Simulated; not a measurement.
# Au2Hg2Cl8, a composed functional: a self-consistent calculation at fixed positions

Program: an electronic-structure code (development build), plane waves with its own PAW datasets. The cell is a known structure type with other elements put in, then strained and with its atoms displaced. It was generated, and needn't be a real material.

## Input

Lengths are in Å, energies in eV and positions fractional. Keys for the starting density, mixing and convergence are left out.

```yaml
crystal:
  lattice:
    - [-0.081297, 5.870378, -0.054342]
    - [6.171119, -3.021008, -0.13836]
    - [2.276392, 0.060012, -9.277756]
  atoms:
    - { symbol: Au, position: [0.008432, 0.51704, 0.495461] }
    - { symbol: Au, position: [0.458452, 0.468545, 0.017544] }
    - { symbol: Hg, position: [0.227232, 0.021582, 0.742109] }
    - { symbol: Hg, position: [0.794573, 0.008758, 0.24737] }
    - { symbol: Cl, position: [0.769825, 0.115711, 0.554568] }
    - { symbol: Cl, position: [0.674575, 0.856052, 0.929113] }
    - { symbol: Cl, position: [0.192096, 0.856876, 0.445055] }
    - { symbol: Cl, position: [0.259543, 0.071237, 0.087183] }
    - { symbol: Cl, position: [0.746674, 0.534371, 0.644282] }
    - { symbol: Cl, position: [0.194016, 0.450931, 0.855277] }
    - { symbol: Cl, position: [0.289036, 0.488744, 0.334149] }
    - { symbol: Cl, position: [0.765256, 0.527283, 0.169064] }
kpoints:
  mp_grid: { grid: [4, 3, 2], shift: [0.0, 0.5, 0.0] }
magnetization:
  spin_polarized: false
scf:
  occupations: { method: gaussian, width: 0.2912 }
  lower_state_search: "off"
hamiltonian:
  pseudopotentials: { kind: paw }
  xc: { exchange: { pbe: 0.37, b88: 0.63 }, correlation: pbe }
basis:
  ecutwfc: 420
```

## Result

- Free energy: -62686.7263 eV per cell, -5223.8939 eV per atom (its zero depends on the PAW datasets)
- Energy extrapolated to zero smearing: -62686.6145 eV per cell
- Valence electrons: 134
- k-points at the start of the run: 14
- Spin: not polarised

Electrons near each atom are the smooth valence density's integral over a sphere (radii in Å: Au 1.40, Hg 1.40, Cl 1.28). The spheres may overlap, only waves up to 11 Å⁻¹ are summed, and the values aren't ionic charges.

| Atom | Electrons |
|---|---|
| Au 1 | 18.40 |
| Au 2 | 18.07 |
| Hg 3 | 18.33 |
| Hg 4 | 18.30 |
| Cl 5 | 6.15 |
| Cl 6 | 6.17 |
| Cl 7 | 6.55 |
| Cl 8 | 6.15 |
| Cl 9 | 6.34 |
| Cl 10 | 6.28 |
| Cl 11 | 6.18 |
| Cl 12 | 6.23 |

Long-wave Fourier components of the smooth valence density, as its integral over the cell times exp(-iG·r), in electrons:

| h k l | d, Å | Re | Im |
|---|---|---|---|
| 0 0 1 | 9.212 | -1.67 | -4.12 |
| 0 1 0 | 5.912 | -3.80 | -1.96 |
| 0 1 1 | 5.710 | 1.72 | -2.25 |
| 1 -1 0 | 5.324 | 10.1 | -0.02 |
| 1 0 0 | 5.191 | 8.29 | -5.17 |
| 1 -1 -1 | 4.826 | 14.3 | 6.04 |
| 1 0 1 | 4.806 | -9.73 | -4.04 |
| 0 0 2 | 4.606 | 3.59 | -5.00 |
| 0 1 -1 | 4.467 | -1.26 | -6.37 |
| 1 -1 1 | 4.420 | 59.4 | 2.83 |
| 1 0 -1 | 4.284 | -53.3 | -3.34 |
| 0 1 2 | 4.214 | -49.3 | 1.68 |
| 1 0 2 | 3.700 | 7.58 | -0.43 |
| 1 -1 -2 | 3.672 | 8.30 | 4.95 |

This state isn't known to be the ground state.
